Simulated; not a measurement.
# Pd2O2, r2SCAN: a self-consistent calculation at fixed positions

Program: an electronic-structure code (development build), plane waves with its own PAW datasets. The cell is a known structure type with other elements put in, at an estimated volume. It was generated, and needn't be a real material.

## Input

Lengths are in Å, energies in eV and positions fractional. Keys for the starting density, mixing and convergence are left out.

```yaml
crystal:
  lattice:
    - [0.0, 2.223033, 2.223033]
    - [2.223033, 0.0, 2.223033]
    - [4.446066, 4.446066, 0.0]
  atoms:
    - { symbol: Pd, position: [0.0, 0.0, 0.0], spin: 1.0 }
    - { symbol: Pd, position: [0.0, 0.0, 0.5], spin: -1.0 }
    - { symbol: O, position: [0.5, 0.5, 0.25], spin: 0.0 }
    - { symbol: O, position: [0.5, 0.5, 0.75], spin: 0.0 }
kpoints:
  mp_grid: { grid: [7, 7, 4], shift: [0.0, 0.0, 0.5] }
magnetization:
  spin_polarized: true
scf:
  occupations: { method: cold, width: 0.1921 }
hamiltonian:
  pseudopotentials: { kind: paw }
  xc: r2scan
basis:
  ecutwfc: 500
```

## Result

- Free energy: -15104.0839 eV per cell, -3776.0210 eV per atom (its zero depends on the PAW datasets)
- Energy extrapolated to zero smearing: -15104.0839 eV per cell
- Valence electrons: 48
- k-points at the start of the run: 56
- Spin: collinear
- Total spin moment of the cell: about 0.0 μB

Electrons near each atom are the smooth valence density's integral over a sphere (radii in Å: Pd 1.40, O 0.95). The spheres may overlap, only waves up to 11 Å⁻¹ are summed, and the values aren't ionic charges. The spin moments are the program's own, from other spheres that don't overlap.

| Atom | Electrons | Spin moment, μB |
|---|---|---|
| Pd 1 | 17.20 | 0.94 |
| Pd 2 | 17.20 | -0.94 |
| O 3 | 5.64 | 0.00 |
| O 4 | 5.64 | 0.00 |

Long-wave Fourier components of the smooth valence density, as the integral over the cell of the density times exp(-iG·r), in electrons:

| h k l | d, Å | Re | Im |
|---|---|---|---|
| 0 0 2 | 2.567 | 12.4 | 0.00 |
| 0 1 0 | 2.567 | 12.4 | 0.00 |
| 1 0 0 | 2.567 | 12.4 | 0.00 |
| 1 1 2 | 2.567 | 12.4 | 0.00 |
| 0 1 2 | 2.223 | 24.1 | 0.00 |
| 1 0 2 | 2.223 | 24.1 | 0.00 |
| 1 1 0 | 2.223 | 24.1 | 0.00 |
| 1 2 2 | 1.572 | 13.5 | 0.00 |
| 2 1 2 | 1.572 | 13.5 | 0.00 |
| 0 1 -2 | 1.572 | 13.5 | 0.00 |
| 1 0 -2 | 1.572 | 13.5 | 0.00 |
| 1 1 4 | 1.572 | 13.5 | 0.00 |
| 1 -1 0 | 1.572 | 13.5 | 0.00 |
| 0 1 4 | 1.341 | 3.45 | 0.00 |

This state isn't known to be the ground state.
